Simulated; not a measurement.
# N8, PBE: a self-consistent calculation at fixed positions

Program: an electronic-structure code (development build), plane waves with its own PAW datasets. The cell is strained, with displaced atoms. It was generated, and needn't be a real material.

## Input

Lengths are in Å, energies in eV and positions fractional. Keys for the starting density, mixing and convergence are left out.

```yaml
crystal:
  lattice:
    - [5.79538995, -0.01270457, -0.00773213]
    - [-0.01270457, 5.82349405, -0.03081905]
    - [-0.00773213, -0.03081905, 5.78831113]
  atoms:
    - { symbol: "N", position: [0.05056738, 0.05391703, 0.05406523] }
    - { symbol: "N", position: [0.45454857, 0.94433391, 0.55038557] }
    - { symbol: "N", position: [0.55398535, 0.44699962, 0.94584116] }
    - { symbol: "N", position: [0.94442802, 0.55674013, 0.44432762] }
    - { symbol: "N", position: [0.94820514, 0.94973911, 0.95118971] }
    - { symbol: "N", position: [0.55357235, 0.05627583, 0.44564335] }
    - { symbol: "N", position: [0.4440726, 0.55535998, 0.05315793] }
    - { symbol: "N", position: [0.05311461, 0.44784008, 0.55867468] }
kpoints:
  mp_grid: { grid: [3, 3, 3], shift: [0.0, 0.5, 0.5] }
magnetization:
  spin_polarized: false
scf:
  occupations: { method: fermi_dirac, width: 0.0112 }
  lower_state_search: "off"
hamiltonian:
  pseudopotentials: { kind: paw }
  xc: pbe
basis:
  ecutwfc: 420
```

## Result

- Free energy: -3071.6116 eV per cell, -383.9515 eV per atom (its zero depends on the PAW datasets)
- Energy extrapolated to zero smearing: -3071.6116 eV per cell
- Valence electrons: 40
- k-points at the start of the run: 14
- Spin: not polarised

Electrons near each atom are the smooth valence density's integral over a sphere (radii in Å: N 1.02). The spheres may overlap, only waves up to 11 Å⁻¹ are summed, and the values aren't ionic charges.

| Atom | Electrons |
|---|---|
| N 1 | 5.80 |
| N 2 | 5.67 |
| N 3 | 5.56 |
| N 4 | 5.46 |
| N 5 | 5.80 |
| N 6 | 5.67 |
| N 7 | 5.56 |
| N 8 | 5.46 |

Long-wave Fourier components of the smooth valence density, as its integral over the cell times exp(-iG·r), in electrons:

| h k l | d, Å | Re | Im |
|---|---|---|---|
| 0 1 0 | 5.823 | 0.03 | 0.07 |
| 1 0 0 | 5.795 | -0.02 | 0.26 |
| 0 0 1 | 5.788 | 0.10 | -0.14 |
| 0 1 -1 | 4.127 | -0.08 | 0.18 |
| 1 -1 0 | 4.117 | 0.01 | 0.26 |
| 1 0 -1 | 4.101 | 0.26 | -0.23 |
| 1 1 0 | 4.099 | 0.09 | 0.16 |
| 1 0 1 | 4.090 | 0.30 | -0.24 |
| 0 1 1 | 4.083 | 0.11 | -0.42 |
| 1 -1 1 | 3.364 | 23.3 | 0.07 |
| 1 1 -1 | 3.360 | 23.6 | -0.10 |
| 1 -1 -1 | 3.346 | 23.5 | 0.21 |
| 1 1 1 | 3.330 | 23.5 | -0.28 |
| 0 2 0 | 2.912 | 19.4 | -0.34 |

This state isn't known to be the ground state.
